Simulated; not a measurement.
# NaScLu2, r2SCAN: a self-consistent calculation at fixed positions

Program: an electronic-structure code (development build), plane waves with its own PAW datasets. The cell is a known structure type with other elements put in, at an estimated volume. It was generated, and needn't be a real material.

## Input

Lengths are in Å, energies in eV and positions fractional. Keys for the starting density, mixing and convergence are left out.

```yaml
crystal:
  lattice:
    - [4.043786, 0.0, 0.0]
    - [-2.021893, 3.502022, 0.0]
    - [-2.021893, 1.167341, 7.194916]
  atoms:
    - { symbol: Na, position: [0.0, 0.0, 0.0] }
    - { symbol: Sc, position: [0.5, 0.5, 0.5] }
    - { symbol: Lu, position: [0.2401, 0.7599, 0.7203] }
    - { symbol: Lu, position: [0.7599, 0.2401, 0.2797] }
kpoints:
  mp_grid: { grid: [5, 5, 3], shift: [0.5, 0.5, 0.0] }
magnetization:
  spin_polarized: false
scf:
  occupations: { method: fermi_dirac }
  lower_state_search: "off"
hamiltonian:
  pseudopotentials: { kind: paw }
  xc: r2scan
basis:
  ecutwfc: 500
```

## Result

- Free energy: -33112.8083 eV per cell, -8278.2021 eV per atom (its zero depends on the PAW datasets)
- Energy extrapolated to zero smearing: -33112.7182 eV per cell
- Valence electrons: 70
- k-points at the start of the run: 24
- Spin: not polarised

Electrons near each atom are the smooth valence density's integral over a sphere (radii in Å: Na 1.40, Sc 1.40, Lu 1.40). The spheres may overlap, only waves up to 11 Å⁻¹ are summed, and the values aren't ionic charges.

| Atom | Electrons |
|---|---|
| Na 1 | 8.44 |
| Sc 2 | 9.83 |
| Lu 3 | 22.89 |
| Lu 4 | 22.89 |

Long-wave Fourier components of the smooth valence density, as its integral over the cell times exp(-iG·r), in electrons:

| h k l | d, Å | Re | Im |
|---|---|---|---|
| 0 0 1 | 7.195 | -10.0 | 0.00 |
| 0 0 2 | 3.598 | -20.7 | 0.00 |
| 0 1 0 | 3.457 | 2.25 | 0.00 |
| 1 0 0 | 3.457 | 2.25 | 0.00 |
| 1 -1 -1 | 3.457 | 2.24 | 0.00 |
| 0 1 1 | 3.331 | -22.2 | 0.00 |
| 1 0 -1 | 3.331 | -22.2 | 0.00 |
| 1 -1 0 | 3.331 | -22.2 | 0.00 |
| 0 1 -1 | 2.938 | 45.2 | 0.00 |
| 1 0 1 | 2.938 | 45.2 | 0.00 |
| 1 -1 -2 | 2.938 | 45.2 | 0.00 |
| 1 0 -2 | 2.720 | 10.6 | 0.00 |
| 0 1 2 | 2.720 | 10.6 | 0.00 |
| 1 -1 1 | 2.720 | 10.5 | 0.00 |

This state isn't known to be the ground state.
